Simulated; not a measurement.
# Ge2Ti6, LDA: a self-consistent calculation at fixed positions

Program: an electronic-structure code (development build), plane waves with its own PAW datasets. The cell is a known structure type with other elements put in, at an estimated volume. It was generated, and needn't be a real material.

## Input

Lengths are in Å, energies in eV and positions fractional. Keys for the starting density, mixing and convergence are left out.

```yaml
crystal:
  lattice:
    - [4.90866, 0.0, 0.0]
    - [0.0, 4.90866, 0.0]
    - [0.0, 0.0, 4.90866]
  atoms:
    - { symbol: Ge, position: [0.0, 0.0, 0.0] }
    - { symbol: Ge, position: [0.5, 0.5, 0.5] }
    - { symbol: Ti, position: [0.0, 0.5, 0.25] }
    - { symbol: Ti, position: [0.0, 0.5, 0.75] }
    - { symbol: Ti, position: [0.25, 0.0, 0.5] }
    - { symbol: Ti, position: [0.75, 0.0, 0.5] }
    - { symbol: Ti, position: [0.5, 0.75, 0.0] }
    - { symbol: Ti, position: [0.5, 0.25, 0.0] }
kpoints:
  mp_grid: { grid: [4, 4, 4], shift: [0.5, 0.5, 0.5] }
magnetization:
  spin_polarized: false
scf:
  occupations: { method: fermi_dirac }
  lower_state_search: "off"
hamiltonian:
  pseudopotentials: { kind: paw }
  xc: lda
basis:
  ecutwfc: 420
```

## Result

- Free energy: -23137.4548 eV per cell, -2892.1818 eV per atom (its zero depends on the PAW datasets)
- Energy extrapolated to zero smearing: -23137.2677 eV per cell
- Valence electrons: 100
- k-points at the start of the run: 4
- Spin: not polarised

Electrons near each atom are the smooth valence density's integral over a sphere (radii in Å: Ge 1.40, Ti 1.40). The spheres may overlap, only waves up to 11 Å⁻¹ are summed, and the values aren't ionic charges.

| Atom | Electrons |
|---|---|
| Ge 1 | 13.32 |
| Ge 2 | 13.32 |
| Ti 3 | 11.30 |
| Ti 4 | 11.30 |
| Ti 5 | 11.30 |
| Ti 6 | 11.30 |
| Ti 7 | 11.30 |
| Ti 8 | 11.30 |

Long-wave Fourier components of the smooth valence density, as the integral over the cell of the density times exp(-iG·r), in electrons:

| h k l | d, Å | Re | Im |
|---|---|---|---|
| 0 1 1 | 3.471 | 4.59 | 0.00 |
| 0 1 -1 | 3.471 | 4.59 | 0.00 |
| 1 0 1 | 3.471 | 4.59 | 0.00 |
| 1 0 -1 | 3.471 | 4.59 | 0.00 |
| 1 1 0 | 3.471 | 4.59 | 0.00 |
| 1 -1 0 | 3.471 | 4.59 | 0.00 |
| 0 0 2 | 2.454 | 29.5 | 0.00 |
| 0 2 0 | 2.454 | 29.5 | 0.00 |
| 2 0 0 | 2.454 | 29.5 | 0.00 |
| 0 1 2 | 2.195 | 21.5 | 0.00 |
| 0 1 -2 | 2.195 | 21.5 | 0.00 |
| 0 2 1 | 2.195 | -21.5 | 0.00 |
| 0 2 -1 | 2.195 | -21.5 | 0.00 |
| 1 0 2 | 2.195 | -21.5 | 0.00 |

This state isn't known to be the ground state.
